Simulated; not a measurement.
# Er4O8Na4, r2SCAN: a self-consistent calculation at fixed positions

Program: an electronic-structure code (development build), plane waves with its own PAW datasets. The cell is a slab in vacuum. It was generated, and needn't be a real material.

## Input

Lengths are in Å, energies in eV and positions fractional. Keys for the starting density, mixing and convergence are left out.

```yaml
crystal:
  lattice:
    - [5.869637, 0.0, 0.0]
    - [2.091024, -6.935687, 0.0]
    - [0.0, 0.0, 21.42799812]
  atoms:
    - { symbol: Er, position: [0.033273, 0.388502, 0.55438783] }
    - { symbol: Er, position: [0.63599, 0.130297, 0.53209463] }
    - { symbol: O, position: [0.530653, 0.844482, 0.55989601] }
    - { symbol: O, position: [0.814314, 0.050962, 0.44817744] }
    - { symbol: O, position: [0.095216, 0.709212, 0.5400515] }
    - { symbol: O, position: [0.380338, 0.836366, 0.41211318] }
    - { symbol: Na, position: [0.442607, 0.146253, 0.39667728] }
    - { symbol: Na, position: [0.760612, 0.769839, 0.46056417] }
    - { symbol: O, position: [0.410587, 0.316257, 0.60332272] }
    - { symbol: O, position: [0.684587, 0.430451, 0.51565205] }
    - { symbol: O, position: [0.314546, 0.239572, 0.49131393] }
    - { symbol: O, position: [0.972609, 0.092051, 0.58884674] }
    - { symbol: Er, position: [0.179519, 0.943032, 0.50602245] }
    - { symbol: Er, position: [0.525886, 0.581166, 0.59212239] }
    - { symbol: Na, position: [0.301494, 0.544955, 0.43806575] }
    - { symbol: Na, position: [0.925006, 0.291995, 0.42302208] }
kpoints:
  mp_grid: { grid: [3, 3, 1], shift: [0.0, 0.5, 0.0] }
magnetization:
  spin_polarized: false
scf:
  occupations: { method: fermi_dirac }
  lower_state_search: standard
hamiltonian:
  pseudopotentials: { kind: paw }
  xc: r2scan
efield:
  axis: 3
  dipole_correction: true
basis:
  ecutwfc: 500
```

## Result

- Free energy: -58901.9597 eV per cell, -3681.3725 eV per atom (its zero depends on the PAW datasets)
- Energy extrapolated to zero smearing: -58901.2903 eV per cell
- Valence electrons: 172
- k-points at the start of the run: 5
- Spin: not polarised

Electrons near each atom are the smooth valence density's integral over a sphere (radii in Å: Er 1.40, O 0.95, Na 1.40). The spheres may overlap, only waves up to 11 Å⁻¹ are summed, and the values aren't ionic charges.

| Atom | Electrons |
|---|---|
| Er 1 | 20.16 |
| Er 2 | 20.39 |
| O 3 | 5.71 |
| O 4 | 5.73 |
| O 5 | 5.65 |
| O 6 | 5.53 |
| Na 7 | 8.41 |
| Na 8 | 8.47 |
| O 9 | 5.63 |
| O 10 | 5.78 |
| O 11 | 5.78 |
| O 12 | 5.60 |
| Er 13 | 20.22 |
| Er 14 | 20.32 |
| Na 15 | 8.32 |
| Na 16 | 8.44 |

Long-wave Fourier components of the smooth valence density, as the integral over the cell of the density times exp(-iG·r), in electrons:

| h k l | d, Å | Re | Im |
|---|---|---|---|
| 0 0 1 | 21.428 | -158 | 15.0 |
| 0 0 2 | 10.714 | 119 | -26.4 |
| 0 0 3 | 7.143 | -69.0 | 31.7 |
| 0 1 0 | 6.936 | 4.29 | -17.6 |
| 0 1 1 | 6.599 | -5.06 | 3.67 |
| 0 1 -1 | 6.599 | -7.08 | 28.0 |
| 0 1 2 | 5.822 | 8.17 | 8.38 |
| 0 1 -2 | 5.822 | 13.4 | -30.7 |
| 1 0 0 | 5.620 | -13.5 | -5.47 |
| 1 0 1 | 5.436 | 6.62 | 1.18 |
| 1 0 -1 | 5.436 | 12.4 | 8.11 |
| 0 0 4 | 5.357 | 21.5 | -31.0 |
| 1 1 0 | 5.154 | 11.4 | -8.72 |
| 1 1 1 | 5.011 | -5.79 | 14.0 |

This state isn't known to be the ground state. Spin polarisation was switched off, and a magnetic state may lie much lower.
